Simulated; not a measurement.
# Fe2Cl2O2, PBE: a self-consistent calculation at fixed positions

Program: an electronic-structure code (development build), plane waves with its own PAW datasets. The cell is a known structure type with other elements put in, then strained and with its atoms displaced. It was generated, and needn't be a real material.

## Input

Lengths are in Å, energies in eV and positions fractional. Keys for the starting density, mixing and convergence are left out.

```yaml
crystal:
  lattice:
    - [3.782745, -0.081975, 0.094615]
    - [-0.171692, 8.003394, 0.128795]
    - [0.08265, 0.053717, 3.195766]
  atoms:
    - { symbol: Fe, position: [0.227973, 0.095787, 0.744986], spin: 4, spin_axis: [0.46088, 0.00524, 0.88745] }
    - { symbol: Fe, position: [0.800483, 0.871372, 0.178414], spin: 4, spin_axis: [0.43267, -0.02523, -0.9012] }
    - { symbol: Cl, position: [0.279312, 0.33989, 0.293441] }
    - { symbol: Cl, position: [0.715152, 0.671221, 0.730527] }
    - { symbol: O, position: [0.271766, 0.961375, 0.204405] }
    - { symbol: O, position: [0.770236, 0.042741, 0.762097] }
kpoints:
  mp_grid: { grid: [5, 3, 6], shift: [0.5, 0.0, 0.0] }
magnetization:
  noncollinear: true
  spin_orbit: false
scf:
  occupations: { method: gaussian, width: 0.13 }
hamiltonian:
  pseudopotentials: { kind: paw }
  xc: pbe
basis:
  ecutwfc: 420
```

## Result

- Free energy: -12254.7978 eV per cell, -2042.4663 eV per atom (its zero depends on the PAW datasets)
- Energy extrapolated to zero smearing: -12254.7696 eV per cell
- Valence electrons: 58
- k-points at the start of the run: 46
- Spin: spinor wavefunctions
- Total spin moment of the cell: about (0.1, 0.0, -0.6) μB

Electrons near each atom are the smooth valence density's integral over a sphere (radii in Å: Fe 1.40, Cl 1.28, O 0.95). The spheres may overlap, only waves up to 11 Å⁻¹ are summed, and the values aren't ionic charges. The spin moments are the program's own, under a smooth weight round each atom that overlaps its neighbours', so an atom can show some of a neighbour's spin and they needn't add up to the total.

| Atom | Electrons | Spin moment (x, y, z), μB |
|---|---|---|
| Fe 1 | 16.35 | -0.17, 0.06, 3.01 |
| Fe 2 | 16.00 | 0.21, -0.06, -3.45 |
| Cl 3 | 6.15 | -0.01, 0.00, 0.18 |
| Cl 4 | 6.29 | 0.02, -0.01, -0.27 |
| O 5 | 5.76 | 0.00, 0.00, 0.01 |
| O 6 | 5.73 | 0.00, 0.00, 0.10 |

Long-wave Fourier components of the smooth valence density, as its integral over the cell times exp(-iG·r), in electrons:

| h k l | d, Å | Re | Im |
|---|---|---|---|
| 0 1 0 | 7.994 | 27.4 | 2.38 |
| 0 2 0 | 3.997 | 8.17 | 1.01 |
| 1 0 0 | 3.776 | 3.83 | -0.49 |
| 1 -1 0 | 3.475 | 24.5 | -2.99 |
| 1 1 0 | 3.357 | -14.6 | -0.39 |
| 0 0 1 | 3.191 | 4.86 | 1.41 |
| 0 1 1 | 3.000 | 15.3 | 6.92 |
| 0 1 -1 | 2.929 | -4.63 | 1.84 |
| 1 -2 0 | 2.808 | 11.9 | -6.30 |
| 1 2 0 | 2.686 | -9.92 | -3.27 |
| 0 3 0 | 2.665 | 1.35 | -4.15 |
| 0 2 1 | 2.537 | 28.2 | 8.43 |
| 1 0 1 | 2.502 | 7.55 | 3.56 |
| 0 2 -1 | 2.453 | -24.6 | 0.98 |

This state isn't known to be the ground state.
